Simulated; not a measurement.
# Y4Au4Hg2, r2SCAN: a self-consistent calculation at fixed positions

Program: an electronic-structure code (development build), plane waves with its own PAW datasets. The cell is a known structure type with other elements put in, then strained and with its atoms displaced. It was generated, and needn't be a real material.

## Input

Lengths are in Å, energies in eV and positions fractional. Keys for the starting density, mixing and convergence are left out.

```yaml
crystal:
  lattice:
    - [7.965365, -0.00941, 0.042243]
    - [-0.00941, 7.899482, -0.079743]
    - [0.020109, -0.03796, 3.750632]
  atoms:
    - { symbol: "Y", position: [0.178248, 0.680042, 0.510871] }
    - { symbol: "Y", position: [0.307312, 0.161474, 0.527609] }
    - { symbol: "Y", position: [0.825449, 0.321349, 0.530088] }
    - { symbol: "Y", position: [0.686963, 0.82952, 0.492045] }
    - { symbol: Au, position: [0.382203, 0.888085, 0.01892] }
    - { symbol: Au, position: [0.119581, 0.401635, 0.004716] }
    - { symbol: Au, position: [0.621305, 0.122527, 0.029747] }
    - { symbol: Au, position: [0.888147, 0.617513, 0.956557] }
    - { symbol: Hg, position: [0.983231, 0.997103, 0.029914] }
    - { symbol: Hg, position: [0.518771, 0.48194, 0.97718] }
kpoints:
  mp_grid: { grid: [3, 3, 5], shift: [0.5, 0.5, 0.5] }
magnetization:
  spin_polarized: false
scf:
  occupations: { method: fermi_dirac }
  lower_state_search: "off"
hamiltonian:
  pseudopotentials: { kind: paw }
  xc: r2scan
basis:
  ecutwfc: 500
```

## Result

- Free energy: -95756.3155 eV per cell, -9575.6315 eV per atom (its zero depends on the PAW datasets)
- Energy extrapolated to zero smearing: -95756.2019 eV per cell
- Valence electrons: 160
- k-points at the start of the run: 23
- Spin: not polarised

Electrons near each atom are the smooth valence density's integral over a sphere (radii in Å: Y 1.40, Au 1.40, Hg 1.40). The spheres may overlap, only waves up to 11 Å⁻¹ are summed, and the values aren't ionic charges.

| Atom | Electrons |
|---|---|
| Y 1 | 8.81 |
| Y 2 | 8.77 |
| Y 3 | 8.82 |
| Y 4 | 8.78 |
| Au 5 | 18.03 |
| Au 6 | 18.06 |
| Au 7 | 18.03 |
| Au 8 | 18.09 |
| Hg 9 | 18.61 |
| Hg 10 | 18.57 |

Long-wave Fourier components of the smooth valence density, as its integral over the cell times exp(-iG·r), in electrons:

| h k l | d, Å | Re | Im |
|---|---|---|---|
| 1 0 0 | 7.965 | 2.08 | 3.56 |
| 0 1 0 | 7.898 | 0.24 | -0.67 |
| 1 -1 0 | 5.615 | -10.7 | -3.38 |
| 1 1 0 | 5.602 | -7.20 | 4.01 |
| 2 0 0 | 3.982 | 16.7 | -0.74 |
| 0 2 0 | 3.949 | 23.4 | 2.74 |
| 0 0 1 | 3.750 | 57.7 | 0.96 |
| 2 -1 0 | 3.559 | 16.6 | 7.98 |
| 2 1 0 | 3.553 | -21.0 | 7.78 |
| 1 -2 0 | 3.541 | -15.0 | 2.89 |
| 1 2 0 | 3.535 | 17.8 | -4.26 |
| 0 1 -1 | 3.414 | -0.48 | 8.77 |
| 1 0 1 | 3.407 | -2.00 | 3.70 |
| 1 0 -1 | 3.379 | 0.56 | 1.27 |

This state isn't known to be the ground state.
